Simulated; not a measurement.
# Bi8O12, r2SCAN: a self-consistent calculation at fixed positions

Program: an electronic-structure code (development build), plane waves with its own PAW datasets. The cell is a slab in vacuum. It was generated, and needn't be a real material.

## Input

Lengths are in Å, energies in eV and positions fractional. Keys for the starting density, mixing and convergence are left out.

```yaml
crystal:
  lattice:
    - [8.020825, 0.0, 0.0]
    - [0.098967, -5.43806, 0.0]
    - [0.0, 0.0, 22.93613047]
  atoms:
    - { symbol: Bi, position: [0.626653, 0.742255, 0.37059433] }
    - { symbol: Bi, position: [0.140712, 0.71569, 0.53857499] }
    - { symbol: Bi, position: [0.881187, 0.198381, 0.45043228] }
    - { symbol: Bi, position: [0.403667, 0.185883, 0.62940567] }
    - { symbol: Bi, position: [0.387492, 0.218541, 0.45286719] }
    - { symbol: Bi, position: [0.886832, 0.184315, 0.62318846] }
    - { symbol: Bi, position: [0.128024, 0.747298, 0.37302518] }
    - { symbol: Bi, position: [0.629875, 0.687509, 0.53991151] }
    - { symbol: O, position: [0.37841, 0.473775, 0.37129245] }
    - { symbol: O, position: [0.897808, 0.452824, 0.54277248] }
    - { symbol: O, position: [0.634131, 0.469037, 0.4524391] }
    - { symbol: O, position: [0.14903, 0.435992, 0.62241368] }
    - { symbol: O, position: [0.133362, 0.969845, 0.45379394] }
    - { symbol: O, position: [0.65598, 0.937011, 0.62541713] }
    - { symbol: O, position: [0.371933, 0.980326, 0.37126938] }
    - { symbol: O, position: [0.893772, 0.954635, 0.53681512] }
    - { symbol: O, position: [0.869116, 0.989429, 0.37219477] }
    - { symbol: O, position: [0.384148, 0.939185, 0.54089185] }
    - { symbol: O, position: [0.873767, 0.47032, 0.37195257] }
    - { symbol: O, position: [0.399167, 0.446943, 0.54160693] }
kpoints:
  mp_grid: { grid: [3, 4, 1], shift: [0.0, 0.5, 0.0] }
magnetization:
  spin_polarized: false
scf:
  occupations: { method: fermi_dirac }
  lower_state_search: "off"
hamiltonian:
  pseudopotentials: { kind: paw }
  xc: r2scan
efield:
  axis: 3
  dipole_correction: true
  amplitude: -0.132
basis:
  ecutwfc: 500
```

## Result

- Free energy: -106092.9493 eV per cell, -5304.6475 eV per atom (its zero depends on the PAW datasets)
- Energy extrapolated to zero smearing: -106092.7958 eV per cell
- Valence electrons: 192
- k-points at the start of the run: 6
- Spin: not polarised

Electrons near each atom are the smooth valence density's integral over a sphere (radii in Å: Bi 1.40, O 0.95). The spheres may overlap, only waves up to 11 Å⁻¹ are summed, and the values aren't ionic charges.

| Atom | Electrons |
|---|---|
| Bi 1 | 12.48 |
| Bi 2 | 12.57 |
| Bi 3 | 12.67 |
| Bi 4 | 12.49 |
| Bi 5 | 12.60 |
| Bi 6 | 12.55 |
| Bi 7 | 12.54 |
| Bi 8 | 12.59 |
| O 9 | 5.51 |
| O 10 | 5.58 |
| O 11 | 5.62 |
| O 12 | 5.51 |
| O 13 | 5.67 |
| O 14 | 5.57 |
| O 15 | 5.57 |
| O 16 | 5.61 |
| O 17 | 5.61 |
| O 18 | 5.61 |
| O 19 | 5.50 |
| O 20 | 5.61 |

Long-wave Fourier components of the smooth valence density, as its integral over the cell times exp(-iG·r), in electrons:

| h k l | d, Å | Re | Im |
|---|---|---|---|
| 0 0 1 | 22.936 | -158 | -8.19 |
| 0 0 2 | 11.468 | 76.2 | 9.55 |
| 1 0 0 | 8.020 | -1.69 | 0.94 |
| 0 0 3 | 7.645 | 4.69 | -2.13 |
| 1 0 1 | 7.570 | 0.81 | -1.28 |
| 1 0 -1 | 7.570 | 1.04 | 0.13 |
| 1 0 2 | 6.572 | 0.85 | 0.45 |
| 1 0 -2 | 6.572 | 0.36 | -1.12 |
| 0 0 4 | 5.734 | -44.2 | -9.84 |
| 1 0 3 | 5.534 | -1.58 | 1.15 |
| 1 0 -3 | 5.534 | -1.11 | 1.55 |
| 0 1 0 | 5.438 | 7.48 | 0.64 |
| 0 1 1 | 5.291 | 14.1 | 2.80 |
| 0 1 -1 | 5.291 | -23.8 | -4.00 |

This state isn't known to be the ground state.
